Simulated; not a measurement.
# Sn2Cs2Cl6, a composed functional: a self-consistent calculation at fixed positions

Program: an electronic-structure code (development build), plane waves with its own PAW datasets. The cell is strained, with displaced atoms. It was generated, and needn't be a real material.

## Input

Lengths are in Å, energies in eV and positions fractional. Keys for the starting density, mixing and convergence are left out.

```yaml
crystal:
  lattice:
    - [5.611293, 0.003758, -5.622077]
    - [-0.026375, 5.560728, -0.030133]
    - [5.666006, -0.056508, 5.676791]
  atoms:
    - { symbol: Sn, position: [0.00312, 0.493779, 0.546806] }
    - { symbol: Sn, position: [0.499486, 0.530498, 0.01767] }
    - { symbol: Cs, position: [0.984977, 0.960148, 0.014796] }
    - { symbol: Cs, position: [0.523862, 0.033949, 0.472196] }
    - { symbol: Cl, position: [0.239592, 0.523654, 0.258788] }
    - { symbol: Cl, position: [0.783616, 0.457382, 0.718073] }
    - { symbol: Cl, position: [0.226587, 0.559051, 0.772095] }
    - { symbol: Cl, position: [0.777541, 0.432272, 0.243515] }
    - { symbol: Cl, position: [0.01028, 0.006316, 0.444032] }
    - { symbol: Cl, position: [0.483635, 0.95385, 0.989684] }
kpoints:
  mp_grid: { grid: [3, 3, 3], shift: [0.5, 0.0, 0.0] }
magnetization:
  spin_polarized: false
scf:
  occupations: { method: fermi_dirac }
  lower_state_search: "off"
hamiltonian:
  pseudopotentials: { kind: paw }
  xc: { exchange: r2scan, correlation: pbesol }
basis:
  ecutwfc: 500
```

## Result

- Free energy: -30021.7730 eV per cell, -3002.1773 eV per atom (its zero depends on the PAW datasets)
- Energy extrapolated to zero smearing: -30021.7730 eV per cell
- Valence electrons: 88
- k-points at the start of the run: 14
- Spin: not polarised

Electrons near each atom are the smooth valence density's integral over a sphere (radii in Å: Sn 1.40, Cs 1.40, Cl 1.28). The spheres may overlap, only waves up to 11 Å⁻¹ are summed, and the values aren't ionic charges.

| Atom | Electrons |
|---|---|
| Sn 1 | 12.20 |
| Sn 2 | 12.01 |
| Cs 3 | 6.68 |
| Cs 4 | 6.67 |
| Cl 5 | 6.20 |
| Cl 6 | 6.37 |
| Cl 7 | 6.26 |
| Cl 8 | 6.22 |
| Cl 9 | 6.22 |
| Cl 10 | 6.29 |

Long-wave Fourier components of the smooth valence density, as the integral over the cell of the density times exp(-iG·r), in electrons:

| h k l | d, Å | Re | Im |
|---|---|---|---|
| 0 0 1 | 8.020 | 0.38 | -1.91 |
| 1 0 0 | 7.943 | 4.04 | 0.20 |
| 1 0 -1 | 5.649 | -21.9 | -5.02 |
| 1 0 1 | 5.638 | -21.3 | 1.54 |
| 0 1 0 | 5.560 | -21.4 | 2.35 |
| 0 1 -1 | 4.600 | 2.18 | 11.5 |
| 1 1 0 | 4.557 | 3.62 | -0.90 |
| 1 -1 0 | 4.553 | -9.33 | 2.99 |
| 0 1 1 | 4.539 | -1.62 | 2.30 |
| 0 0 2 | 4.010 | 16.6 | -3.46 |
| 1 1 -1 | 3.984 | 18.3 | 3.88 |
| 1 -1 1 | 3.978 | 19.4 | -3.41 |
| 2 0 0 | 3.972 | 19.6 | 1.06 |
| 1 -1 -1 | 3.942 | 18.1 | 9.07 |

This state isn't known to be the ground state.
